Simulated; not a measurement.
# O6Sr2VTe, PBEsol +U: a self-consistent calculation at fixed positions

Program: an electronic-structure code (development build), plane waves with its own PAW datasets. The cell is a known structure type with other elements put in, at an estimated volume. It was generated, and needn't be a real material.

## Input

Lengths are in Å, energies in eV and positions fractional. Keys for the starting density, mixing and convergence are left out.

```yaml
crystal:
  lattice:
    - [0.0, 5.517842, 0.0]
    - [5.517842, 0.0, 0.0]
    - [2.758921, 2.758921, -4.301048]
  atoms:
    - { symbol: O, position: [0.206, 0.297, 0.0] }
    - { symbol: O, position: [0.297, 0.794, 0.0] }
    - { symbol: O, position: [0.794, 0.703, 0.0] }
    - { symbol: O, position: [0.703, 0.206, 0.0] }
    - { symbol: O, position: [0.28, 0.28, 0.44] }
    - { symbol: O, position: [0.72, 0.72, 0.56] }
    - { symbol: Sr, position: [0.75, 0.25, 0.5] }
    - { symbol: Sr, position: [0.25, 0.75, 0.5] }
    - { symbol: V, position: [0.0, 0.0, 0.0] }
    - { symbol: Te, position: [0.5, 0.5, 0.0] }
kpoints:
  mp_grid: { grid: [4, 4, 4], shift: [0.0, 0.0, 0.0] }
magnetization:
  spin_polarized: true
  magnetic_field: -92.39
scf:
  occupations: { method: fermi_dirac }
hamiltonian:
  pseudopotentials: { kind: paw }
  xc: pbesol
  hubbard:
    projectors: all-electron-ortho-atomic
    sites: [{ species: V, l: d, u_eff: 2.91 }]
basis:
  ecutwfc: 420
```

## Result

- Free energy: -20140.3377 eV per cell, -2014.0338 eV per atom (its zero depends on the PAW datasets)
- Energy extrapolated to zero smearing: -20140.3301 eV per cell
- Valence electrons: 85
- k-points at the start of the run: 36 (the crystal's symmetry wasn't imposed)
- Spin: collinear
- Total spin moment of the cell: about -3.0 μB

Electrons near each atom are the smooth valence density's integral over a sphere (radii in Å: O 0.95, Sr 1.40, V 1.40, Te 1.40). The spheres may overlap, only waves up to 11 Å⁻¹ are summed, and the values aren't ionic charges. The spin moments are the program's own, from other spheres that don't overlap.

| Atom | Electrons | Spin moment, μB |
|---|---|---|
| O 1 | 5.73 | -0.02 |
| O 2 | 5.73 | -0.02 |
| O 3 | 5.73 | -0.02 |
| O 4 | 5.73 | -0.02 |
| O 5 | 5.73 | -0.02 |
| O 6 | 5.73 | -0.02 |
| Sr 7 | 8.03 | -0.01 |
| Sr 8 | 8.03 | -0.01 |
| V 9 | 12.54 | -2.02 |
| Te 10 | 15.29 | -0.03 |

Eigenvalues of the Hubbard occupation matrices (spin up; spin down):

- V 9 3d: 0.05 0.05 0.07 0.09 0.16; 0.13 0.21 0.85 0.99 0.99

Long-wave Fourier components of the smooth valence density, as its integral over the cell times exp(-iG·r), in electrons:

| h k l | d, Å | Re | Im |
|---|---|---|---|
| 0 1 0 | 4.644 | -3.87 | 0.00 |
| 0 1 1 | 4.644 | -3.87 | 0.00 |
| 1 0 0 | 4.644 | -3.87 | 0.00 |
| 1 0 1 | 4.644 | -3.87 | 0.00 |
| 0 0 1 | 4.301 | 20.2 | 0.00 |
| 1 1 1 | 3.902 | 17.2 | 0.00 |
| 1 -1 0 | 3.902 | 17.2 | 0.00 |
| 1 1 0 | 2.890 | 16.2 | 0.00 |
| 1 1 2 | 2.890 | 16.2 | 0.00 |
| 1 -1 1 | 2.890 | 16.2 | 0.00 |
| 1 -1 -1 | 2.890 | 16.2 | 0.00 |
| 0 2 1 | 2.759 | 18.9 | 0.00 |
| 2 0 1 | 2.759 | 18.9 | 0.00 |
| 0 1 2 | 2.544 | 3.68 | 0.00 |

This state isn't known to be the ground state.
